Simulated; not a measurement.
# Tb2P2O8, PBE: a self-consistent calculation at fixed positions

Program: an electronic-structure code (development build), plane waves with its own PAW datasets. The cell is strained, with displaced atoms. It was generated, and needn't be a real material.

## Input

Lengths are in Å, energies in eV and positions fractional. Keys for the starting density, mixing and convergence are left out.

```yaml
crystal:
  lattice:
    - [-3.504513, 3.468824, 3.038903]
    - [3.509864, -3.471651, 3.048255]
    - [3.506153, 3.473291, -3.042135]
  atoms:
    - { symbol: Tb, position: [0.968849, 0.981549, 0.991433] }
    - { symbol: Tb, position: [0.771012, 0.246249, 0.512094] }
    - { symbol: P, position: [0.466156, 0.493789, 0.975717] }
    - { symbol: P, position: [0.252867, 0.777143, 0.504785] }
    - { symbol: O, position: [0.509899, 0.334304, 0.185334] }
    - { symbol: O, position: [0.082292, 0.430056, 0.324034] }
    - { symbol: O, position: [0.16069, 0.298668, 0.831891] }
    - { symbol: O, position: [0.105965, 0.764096, 0.676195] }
    - { symbol: O, position: [0.227949, 0.895448, 0.339847] }
    - { symbol: O, position: [0.636529, 0.471208, 0.867712] }
    - { symbol: O, position: [0.583983, 0.910936, 0.675269] }
    - { symbol: O, position: [0.620778, 0.783332, 0.142619] }
kpoints:
  mp_grid: { grid: [4, 4, 4], shift: [0.5, 0.5, 0.5] }
magnetization:
  spin_polarized: false
scf:
  occupations: { method: fermi_dirac }
  lower_state_search: "off"
hamiltonian:
  pseudopotentials: { kind: paw }
  xc: pbe
basis:
  ecutwfc: 420
```

## Result

- Free energy: -25935.8623 eV per cell, -2161.3219 eV per atom (its zero depends on the PAW datasets)
- Energy extrapolated to zero smearing: -25935.0203 eV per cell
- Valence electrons: 96
- k-points at the start of the run: 32
- Spin: not polarised

Electrons near each atom are the smooth valence density's integral over a sphere (radii in Å: Tb 1.40, P 1.39, O 0.95). The spheres may overlap, only waves up to 11 Å⁻¹ are summed, and the values aren't ionic charges.

| Atom | Electrons |
|---|---|
| Tb 1 | 16.83 |
| Tb 2 | 16.78 |
| P 3 | 12.06 |
| P 4 | 10.94 |
| O 5 | 5.71 |
| O 6 | 5.83 |
| O 7 | 6.11 |
| O 8 | 5.98 |
| O 9 | 6.16 |
| O 10 | 6.15 |
| O 11 | 5.93 |
| O 12 | 6.14 |

Long-wave Fourier components of the smooth valence density, as its integral over the cell times exp(-iG·r), in electrons:

| h k l | d, Å | Re | Im |
|---|---|---|---|
| 0 0 1 | 4.936 | 1.67 | 2.19 |
| 1 -1 0 | 4.934 | 0.38 | 2.76 |
| 0 1 0 | 4.602 | 8.42 | -6.60 |
| 1 0 -1 | 4.594 | 5.16 | -5.32 |
| 0 1 -1 | 4.579 | 4.51 | 5.21 |
| 1 0 0 | 4.575 | 8.45 | 8.93 |
| 1 -1 -1 | 3.508 | 41.5 | -0.80 |
| 1 -1 1 | 3.471 | 38.4 | 0.62 |
| 1 1 -1 | 3.044 | 0.17 | 1.73 |
| 1 -2 0 | 2.786 | 1.40 | -1.87 |
| 0 1 1 | 2.786 | 2.96 | 7.61 |
| 1 0 -2 | 2.783 | 1.59 | 5.87 |
| 2 -1 -1 | 2.782 | 5.51 | 5.21 |
| 1 -2 1 | 2.772 | 3.60 | 2.85 |

This state isn't known to be the ground state.
